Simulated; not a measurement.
# Bi2Zn2Ba, r2SCAN: a self-consistent calculation at fixed positions

Program: an electronic-structure code (development build), plane waves with its own PAW datasets. The cell is a known structure type with other elements put in, then strained and with its atoms displaced. It was generated, and needn't be a real material.

## Input

Lengths are in Å, energies in eV and positions fractional. Keys for the starting density, mixing and convergence are left out.

```yaml
crystal:
  lattice:
    - [2.354334, 4.08214, -0.014228]
    - [-2.441358, 4.132383, -0.017408]
    - [0.00538, -0.030893, 8.291827]
  atoms:
    - { symbol: Bi, position: [0.334683, 0.295115, 0.273782] }
    - { symbol: Bi, position: [0.66075, 0.650838, 0.731907] }
    - { symbol: Zn, position: [0.344457, 0.336647, 0.62914] }
    - { symbol: Zn, position: [0.67555, 0.650841, 0.366614] }
    - { symbol: Ba, position: [0.010247, 0.984213, 0.00932] }
kpoints:
  mp_grid: { grid: [5, 4, 2], shift: [0.0, 0.0, 0.5] }
magnetization:
  spin_polarized: false
scf:
  occupations: { method: fermi_dirac }
  lower_state_search: "off"
hamiltonian:
  pseudopotentials: { kind: paw }
  xc: r2scan
basis:
  ecutwfc: 500
```

## Result

- Free energy: -37439.9849 eV per cell, -7487.9970 eV per atom (its zero depends on the PAW datasets)
- Energy extrapolated to zero smearing: -37439.9753 eV per cell
- Valence electrons: 64
- k-points at the start of the run: 20
- Spin: not polarised

Electrons near each atom are the smooth valence density's integral over a sphere (radii in Å: Bi 1.40, Zn 1.40, Ba 1.40). The spheres may overlap, only waves up to 11 Å⁻¹ are summed, and the values aren't ionic charges.

| Atom | Electrons |
|---|---|
| Bi 1 | 12.97 |
| Bi 2 | 12.96 |
| Zn 3 | 11.01 |
| Zn 4 | 11.01 |
| Ba 5 | 7.35 |

Long-wave Fourier components of the smooth valence density, as its integral over the cell times exp(-iG·r), in electrons:

| h k l | d, Å | Re | Im |
|---|---|---|---|
| 0 0 1 | 8.292 | -10.6 | -0.61 |
| 0 1 0 | 4.179 | -14.5 | -1.47 |
| 0 0 2 | 4.146 | -16.6 | 0.04 |
| 1 1 0 | 4.106 | -14.4 | -1.71 |
| 1 0 0 | 4.103 | -15.4 | 0.11 |
| 0 1 -1 | 3.739 | 18.4 | 4.07 |
| 0 1 1 | 3.725 | 7.02 | -1.29 |
| 1 1 -1 | 3.691 | 7.97 | -3.19 |
| 1 0 -1 | 3.682 | 16.8 | 0.94 |
| 1 0 1 | 3.674 | 7.69 | -1.41 |
| 1 1 1 | 3.669 | 15.0 | 2.83 |
| 0 1 -2 | 2.950 | 20.8 | 1.52 |
| 0 1 2 | 2.936 | 0.22 | 0.43 |
| 1 1 -2 | 2.929 | 0.07 | 3.71 |

This state isn't known to be the ground state.
